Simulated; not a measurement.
# I4H4O4, a composed functional: a self-consistent calculation at fixed positions

Program: an electronic-structure code (development build), plane waves with its own PAW datasets. The cell is a slab in vacuum. It was generated, and needn't be a real material.

## Input

Lengths are in Å, energies in eV and positions fractional. Keys for the starting density, mixing and convergence are left out.

```yaml
crystal:
  lattice:
    - [3.712975, 0.0, 0.0]
    - [0.02968, -3.690925, 0.0]
    - [0.0, 0.0, 32.80322182]
  atoms:
    - { symbol: I, position: [0.218633, 0.240616, 0.33745679] }
    - { symbol: I, position: [0.156521, 0.274243, 0.58846368] }
    - { symbol: I, position: [0.705323, 0.752007, 0.25912089] }
    - { symbol: I, position: [0.653375, 0.783144, 0.51228089] }
    - { symbol: H, position: [0.21019, 0.234119, 0.47409886] }
    - { symbol: H, position: [0.266224, 0.338787, 0.74087911] }
    - { symbol: H, position: [0.727936, 0.774577, 0.36533697] }
    - { symbol: H, position: [0.617696, 0.831826, 0.62539432] }
    - { symbol: O, position: [0.223854, 0.761746, 0.42593822] }
    - { symbol: O, position: [0.087624, 0.83288, 0.68483707] }
    - { symbol: O, position: [0.737195, 0.229872, 0.42248388] }
    - { symbol: O, position: [0.744729, 0.324333, 0.68361967] }
kpoints:
  mp_grid: { grid: [5, 5, 1], shift: [0.5, 0.5, 0.0] }
magnetization:
  spin_polarized: false
scf:
  occupations: { method: fermi_dirac }
  lower_state_search: "off"
hamiltonian:
  pseudopotentials: { kind: paw }
  xc: { exchange: r2scan, correlation: pbe }
efield:
  axis: 3
  dipole_correction: true
basis:
  ecutwfc: 500
```

## Result

- Free energy: -32413.0012 eV per cell, -2701.0834 eV per atom (its zero depends on the PAW datasets)
- Energy extrapolated to zero smearing: -32412.7522 eV per cell
- Valence electrons: 96
- k-points at the start of the run: 13
- Spin: not polarised

Electrons near each atom are the smooth valence density's integral over a sphere (radii in Å: I 1.40, H 0.66, O 0.95). The spheres may overlap, only waves up to 11 Å⁻¹ are summed, and the values aren't ionic charges.

| Atom | Electrons |
|---|---|
| I 1 | 14.83 |
| I 2 | 14.86 |
| I 3 | 14.89 |
| I 4 | 14.85 |
| H 5 | 0.32 |
| H 6 | 0.33 |
| H 7 | 0.35 |
| H 8 | 0.35 |
| O 9 | 5.12 |
| O 10 | 5.09 |
| O 11 | 5.12 |
| O 12 | 5.09 |

Long-wave Fourier components of the smooth valence density, as the integral over the cell of the density times exp(-iG·r), in electrons:

| h k l | d, Å | Re | Im |
|---|---|---|---|
| 0 0 1 | 32.803 | -58.9 | -14.8 |
| 0 0 2 | 16.402 | -1.62 | 0.38 |
| 0 0 3 | 10.934 | 15.0 | 17.8 |
| 0 0 4 | 8.201 | 6.52 | -10.2 |
| 0 0 5 | 6.561 | -11.4 | -2.52 |
| 0 0 6 | 5.467 | -2.55 | -4.29 |
| 0 0 7 | 4.686 | 6.79 | 10.6 |
| 0 0 8 | 4.100 | -1.67 | 4.47 |
| 1 0 0 | 3.713 | 2.71 | 1.92 |
| 0 1 0 | 3.691 | 2.91 | -0.03 |
| 1 0 1 | 3.689 | 3.02 | 10.3 |
| 1 0 -1 | 3.689 | -6.08 | -4.26 |
| 0 1 1 | 3.668 | 4.89 | 1.80 |
| 0 1 -1 | 3.668 | -10.0 | 5.52 |

This state isn't known to be the ground state.
